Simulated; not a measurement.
# S4Hg3Ta, a composed functional: a self-consistent calculation at fixed positions

Program: an electronic-structure code (development build), plane waves with its own PAW datasets. The cell is a known structure type with other elements put in, at an estimated volume. It was generated, and needn't be a real material.

## Input

Lengths are in Å, energies in eV and positions fractional. Keys for the starting density, mixing and convergence are left out.

```yaml
crystal:
  lattice:
    - [-3.741899, 3.741899, 3.741899]
    - [3.741899, -3.741899, 3.741899]
    - [3.741899, 3.741899, -3.741899]
  atoms:
    - { symbol: S, position: [0.36, 0.36, 0.36] }
    - { symbol: S, position: [0.64, 0.0, 0.0] }
    - { symbol: S, position: [0.0, 0.0, 0.64] }
    - { symbol: S, position: [0.0, 0.64, 0.0] }
    - { symbol: Hg, position: [0.0, 0.5, 0.5] }
    - { symbol: Hg, position: [0.5, 0.0, 0.5] }
    - { symbol: Hg, position: [0.5, 0.5, 0.0] }
    - { symbol: Ta, position: [0.0, 0.0, 0.0] }
kpoints:
  mp_grid: { grid: [2, 2, 2], shift: [0, 0, 0] }
magnetization:
  spin_polarized: false
scf:
  occupations: { method: gaussian, width: 0.1095 }
hamiltonian:
  pseudopotentials: { kind: paw }
  xc: { exchange: pbe, correlation: pbe, exx: { coeff: 0.107 } }
basis:
  ecutwfc: 420
```

## Result

The hybrid ran on the mesh above. Its free energy and density were then corrected to a 4×4×4 mesh, by adding the change that a PBE run showed between the two meshes.

- Free energy: -54982.2938 eV per cell, -6872.7867 eV per atom (its zero depends on the PAW datasets)
- Valence electrons: 97
- k-points at the start of the run: 3
- Spin: not polarised

Electrons near each atom are the smooth valence density's integral over a sphere (radii in Å: S 1.32, Hg 1.40, Ta 1.40). The spheres may overlap, only waves up to 11 Å⁻¹ are summed, and the values aren't ionic charges.

| Atom | Electrons |
|---|---|
| S 1 | 5.25 |
| S 2 | 5.25 |
| S 3 | 5.25 |
| S 4 | 5.25 |
| Hg 5 | 18.37 |
| Hg 6 | 18.37 |
| Hg 7 | 18.37 |
| Ta 8 | 11.29 |

Long-wave Fourier components of the smooth valence density, as its integral over the cell times exp(-iG·r), in electrons:

| h k l | d, Å | Re | Im |
|---|---|---|---|
| 0 0 1 | 5.292 | -3.54 | 0.00 |
| 0 1 0 | 5.292 | -3.54 | 0.00 |
| 0 1 -1 | 5.292 | -3.54 | 0.00 |
| 1 0 0 | 5.292 | -3.54 | 0.00 |
| 1 0 -1 | 5.292 | -3.54 | 0.00 |
| 1 -1 0 | 5.292 | -3.54 | 0.00 |
| 1 1 -1 | 3.742 | 42.7 | 0.00 |
| 1 -1 1 | 3.742 | 42.7 | 0.00 |
| 1 -1 -1 | 3.742 | 42.7 | 0.00 |
| 0 1 1 | 3.055 | -7.37 | 6.86 |
| 0 1 -2 | 3.055 | -7.37 | 6.86 |
| 0 2 -1 | 3.055 | -7.37 | -6.86 |
| 1 0 1 | 3.055 | -7.37 | 6.86 |
| 1 0 -2 | 3.055 | -7.37 | 6.86 |

This state isn't known to be the ground state.
